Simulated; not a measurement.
# TiInPd2, a composed functional: a self-consistent calculation at fixed positions

Program: an electronic-structure code (development build), plane waves with its own PAW datasets. The cell is a known structure type with other elements put in, at an estimated volume. It was generated, and needn't be a real material.

## Input

Lengths are in Å, energies in eV and positions fractional. Keys for the starting density, mixing and convergence are left out.

```yaml
crystal:
  lattice:
    - [0.0, 3.150482, 3.150482]
    - [3.150482, 0.0, 3.150482]
    - [3.150482, 3.150482, 0.0]
  atoms:
    - { symbol: Ti, position: [0.5, 0.5, 0.5] }
    - { symbol: In, position: [0.0, 0.0, 0.0] }
    - { symbol: Pd, position: [0.25, 0.25, 0.25] }
    - { symbol: Pd, position: [0.75, 0.75, 0.75] }
kpoints:
  mp_grid: { grid: [3, 3, 3], shift: [0, 0, 0] }
magnetization:
  spin_polarized: false
scf:
  occupations: { method: fermi_dirac, width: 0.0124 }
hamiltonian:
  pseudopotentials: { kind: paw }
  xc: { preset: r2scan0, exx: 0.113 }
basis:
  ecutwfc: 500
```

## Result

The hybrid ran on the mesh above. Its free energy and density were then corrected to a 5×5×5 mesh, by adding the change that an r2SCAN run showed between the two meshes.

- Free energy: -22088.2926 eV per cell, -5522.0732 eV per atom (its zero depends on the PAW datasets)
- Valence electrons: 61
- k-points at the start of the run: 4
- Spin: not polarised

Electrons near each atom are the smooth valence density's integral over a sphere (radii in Å: Ti 1.40, In 1.40, Pd 1.40). The spheres may overlap, only waves up to 11 Å⁻¹ are summed, and the values aren't ionic charges.

| Atom | Electrons |
|---|---|
| Ti 1 | 10.81 |
| In 2 | 11.75 |
| Pd 3 | 17.55 |
| Pd 4 | 17.55 |

Long-wave Fourier components of the smooth valence density, as its integral over the cell times exp(-iG·r), in electrons:

| h k l | d, Å | Re | Im |
|---|---|---|---|
| 0 0 1 | 3.638 | 0.53 | 0.00 |
| 0 1 0 | 3.638 | 0.53 | 0.00 |
| 1 0 0 | 3.638 | 0.53 | 0.00 |
| 1 1 1 | 3.638 | 0.53 | 0.00 |
| 0 1 1 | 3.151 | -8.91 | 0.00 |
| 1 0 1 | 3.151 | -8.91 | 0.00 |
| 1 1 0 | 3.151 | -8.91 | 0.00 |
| 0 1 -1 | 2.228 | 28.1 | 0.00 |
| 1 0 -1 | 2.228 | 28.1 | 0.00 |
| 1 1 2 | 2.228 | 28.1 | 0.00 |
| 1 2 1 | 2.228 | 28.1 | 0.00 |
| 1 -1 0 | 2.228 | 28.1 | 0.00 |
| 2 1 1 | 2.228 | 28.1 | 0.00 |
| 0 1 2 | 1.900 | -0.04 | 0.00 |

This state isn't known to be the ground state.
